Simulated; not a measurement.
# B2YAu2, BLYP: a self-consistent calculation at fixed positions

Program: an electronic-structure code (development build), plane waves with its own PAW datasets. The cell is a known structure type with other elements put in, then strained and with its atoms displaced. It was generated, and needn't be a real material.

## Input

Lengths are in Å, energies in eV and positions fractional. Keys for the starting density, mixing and convergence are left out.

```yaml
crystal:
  lattice:
    - [0.009195, 3.857292, 0.015736]
    - [3.896098, 0.009195, -0.022309]
    - [1.979489, 1.914311, -4.637691]
  atoms:
    - { symbol: B, position: [0.459693, 0.426611, 0.156777] }
    - { symbol: B, position: [0.648571, 0.651834, 0.760015] }
    - { symbol: "Y", position: [0.066396, 0.015091, 0.996178] }
    - { symbol: Au, position: [0.764389, 0.258697, 0.474568] }
    - { symbol: Au, position: [0.31128, 0.738825, 0.39851] }
kpoints:
  mp_grid: { grid: [5, 5, 4], shift: [0.5, 0.5, 0.5] }
magnetization:
  spin_polarized: false
scf:
  occupations: { method: gaussian, width: 0.0327 }
  lower_state_search: "off"
hamiltonian:
  pseudopotentials: { kind: paw }
  xc: blyp
basis:
  ecutwfc: 420
```

## Result

- Free energy: -30524.3549 eV per cell, -6104.8710 eV per atom (its zero depends on the PAW datasets)
- Energy extrapolated to zero smearing: -30524.3544 eV per cell
- Valence electrons: 55
- k-points at the start of the run: 50
- Spin: not polarised

Electrons near each atom are the smooth valence density's integral over a sphere (radii in Å: B 1.15, Y 1.40, Au 1.40). The spheres may overlap, only waves up to 11 Å⁻¹ are summed, and the values aren't ionic charges.

| Atom | Electrons |
|---|---|
| B 1 | 3.02 |
| B 2 | 2.73 |
| Y 3 | 9.12 |
| Au 4 | 18.29 |
| Au 5 | 18.40 |

Long-wave Fourier components of the smooth valence density, as its integral over the cell times exp(-iG·r), in electrons:

| h k l | d, Å | Re | Im |
|---|---|---|---|
| 0 0 1 | 4.634 | -18.2 | -11.0 |
| 0 1 1 | 3.606 | 10.7 | 2.67 |
| 0 1 0 | 3.577 | 2.05 | 0.04 |
| 1 0 0 | 3.571 | -0.82 | -0.65 |
| 1 0 1 | 3.551 | 0.58 | -2.63 |
| 1 1 1 | 2.748 | -14.5 | -6.62 |
| 1 -1 0 | 2.734 | -13.5 | 3.40 |
| 0 1 2 | 2.434 | -2.46 | -7.14 |
| 1 0 -1 | 2.421 | 9.57 | -6.12 |
| 0 1 -1 | 2.407 | 1.33 | 0.51 |
| 1 0 2 | 2.402 | 9.21 | 1.92 |
| 1 -1 -1 | 2.369 | 17.4 | -11.4 |
| 1 1 2 | 2.366 | 18.2 | 7.26 |
| 1 1 0 | 2.361 | 21.2 | -6.19 |

This state isn't known to be the ground state.
